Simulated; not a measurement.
# Li, PBE: a self-consistent calculation at fixed positions

Program: an electronic-structure code (development build), plane waves with its own PAW datasets. The cell is a known structure type with other elements put in, at an estimated volume. It was generated, and needn't be a real material.

## Input

Lengths are in Å, energies in eV and positions fractional. Keys for the starting density, mixing and convergence are left out.

```yaml
crystal:
  lattice:
    - [-1.415798, 1.415798, 1.415798]
    - [1.415798, -1.415798, 1.415798]
    - [1.415798, 1.415798, -1.415798]
  atoms:
    - { symbol: Li, position: [0.0, 0.0, 0.0] }
kpoints:
  mp_grid: { grid: [9, 9, 9], shift: [0.0, 0.0, 0.0] }
magnetization:
  spin_polarized: false
scf:
  occupations: { method: cold, width: 0.123 }
  lower_state_search: "off"
hamiltonian:
  pseudopotentials: { kind: paw }
  xc: pbe
basis:
  ecutwfc: 420
```

## Result

- Free energy: -204.3035 eV per cell, -204.3035 eV per atom (its zero depends on the PAW datasets)
- Energy extrapolated to zero smearing: -204.3026 eV per cell
- Valence electrons: 3
- k-points at the start of the run: 35
- Spin: not polarised

Electrons near each atom are the smooth valence density's integral over a sphere (radii in Å: Li 1.40). The spheres may overlap, only waves up to 11 Å⁻¹ are summed, and the values aren't ionic charges.

| Atom | Electrons |
|---|---|
| Li 1 | 2.96 |

Long-wave Fourier components of the smooth valence density, as its integral over the cell times exp(-iG·r), in electrons:

| h k l | d, Å | Re | Im |
|---|---|---|---|
| 0 0 1 | 2.002 | 1.48 | 0.00 |
| 0 1 0 | 2.002 | 1.48 | 0.00 |
| 0 1 -1 | 2.002 | 1.48 | 0.00 |
| 1 0 0 | 2.002 | 1.48 | 0.00 |
| 1 0 -1 | 2.002 | 1.48 | 0.00 |
| 1 -1 0 | 2.002 | 1.48 | 0.00 |
| 1 1 -1 | 1.416 | 1.17 | 0.00 |
| 1 -1 1 | 1.416 | 1.17 | 0.00 |
| 1 -1 -1 | 1.416 | 1.17 | 0.00 |
| 0 1 1 | 1.156 | 0.91 | 0.00 |
| 0 1 -2 | 1.156 | 0.91 | 0.00 |
| 0 2 -1 | 1.156 | 0.91 | 0.00 |
| 1 0 1 | 1.156 | 0.91 | 0.00 |
| 1 0 -2 | 1.156 | 0.91 | 0.00 |

This state isn't known to be the ground state.
